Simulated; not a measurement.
# Ga4Tb2, PBE: a self-consistent calculation at fixed positions

Program: an electronic-structure code (development build), plane waves with its own PAW datasets. The cell matches entry 1527395 of the Crystallography Open Database, at 0.975 times its volume per atom.

## Input

Lengths are in Å, energies in eV and positions fractional. Keys for the starting density, mixing and convergence are left out.

```yaml
crystal:
  lattice:
    - [4.14495429, 0.0, 3.98133767]
    - [-2.07247714, 3.58963949, 0.0]
    - [4.14495429, 0.0, -3.98133767]
  atoms:
    - { symbol: Ga, position: [0.41665, 0.6667, 0.91665] }
    - { symbol: Ga, position: [0.91665, 0.6667, 0.41665] }
    - { symbol: Ga, position: [0.0833, 0.3333, 0.5833] }
    - { symbol: Ga, position: [0.5833, 0.3333, 0.0833] }
    - { symbol: Tb, position: [0.0, 0.0, 0.0], spin: 6.0 }
    - { symbol: Tb, position: [0.5, 0.0, 0.5], spin: 6.0 }
kpoints:
  mp_grid: { grid: [4, 5, 4], shift: [0.5, 0.5, 0.5] }
magnetization:
  spin_polarized: true
scf:
  occupations: { method: methfessel_paxton, width: 0.0533 }
hamiltonian:
  pseudopotentials: { kind: paw }
  xc: pbe
basis:
  ecutwfc: 420
```

## Result

- Free energy: -35023.0143 eV per cell, -5837.1691 eV per atom (its zero depends on the PAW datasets)
- Energy extrapolated to zero smearing: -35023.0144 eV per cell
- Valence electrons: 90
- k-points at the start of the run: 40 (the crystal's symmetry wasn't imposed)
- Spin: collinear
- Total spin moment of the cell: about 12.2 μB

Electrons near each atom are the smooth valence density's integral over a sphere (radii in Å: Ga 1.40, Tb 1.40). The spheres may overlap, only waves up to 11 Å⁻¹ are summed, and the values aren't ionic charges. The spin moments are the program's own, from other spheres that don't overlap.

| Atom | Electrons | Spin moment, μB |
|---|---|---|
| Ga 1 | 12.36 | 0.00 |
| Ga 2 | 12.36 | 0.00 |
| Ga 3 | 12.36 | 0.00 |
| Ga 4 | 12.36 | 0.00 |
| Tb 5 | 16.88 | 5.96 |
| Tb 6 | 16.88 | 5.96 |

Long-wave Fourier components of the smooth valence density, as its integral over the cell times exp(-iG·r), in electrons:

| h k l | d, Å | Re | Im |
|---|---|---|---|
| 1 0 -1 | 3.981 | -13.8 | 0.00 |
| 0 1 0 | 3.590 | 6.06 | 0.00 |
| 1 0 1 | 3.590 | 6.05 | -0.01 |
| 1 -1 1 | 3.590 | 6.05 | -0.01 |
| 1 1 -1 | 2.666 | 37.7 | 0.00 |
| 1 -1 -1 | 2.666 | 37.8 | 0.00 |
| 0 0 2 | 2.666 | 37.7 | 0.01 |
| 2 0 0 | 2.666 | 37.8 | 0.01 |
| 0 1 -2 | 2.666 | 37.8 | -0.01 |
| 2 -1 0 | 2.666 | 37.7 | 0.01 |
| 1 1 1 | 2.072 | 44.3 | 0.01 |
| 1 -2 1 | 2.072 | 44.3 | 0.01 |
| 2 -1 2 | 2.072 | 44.3 | 0.02 |
| 2 0 -2 | 1.991 | 42.7 | 0.00 |

This state isn't known to be the ground state. An open f shell has many self-consistent states, and a run often ends in a higher one.
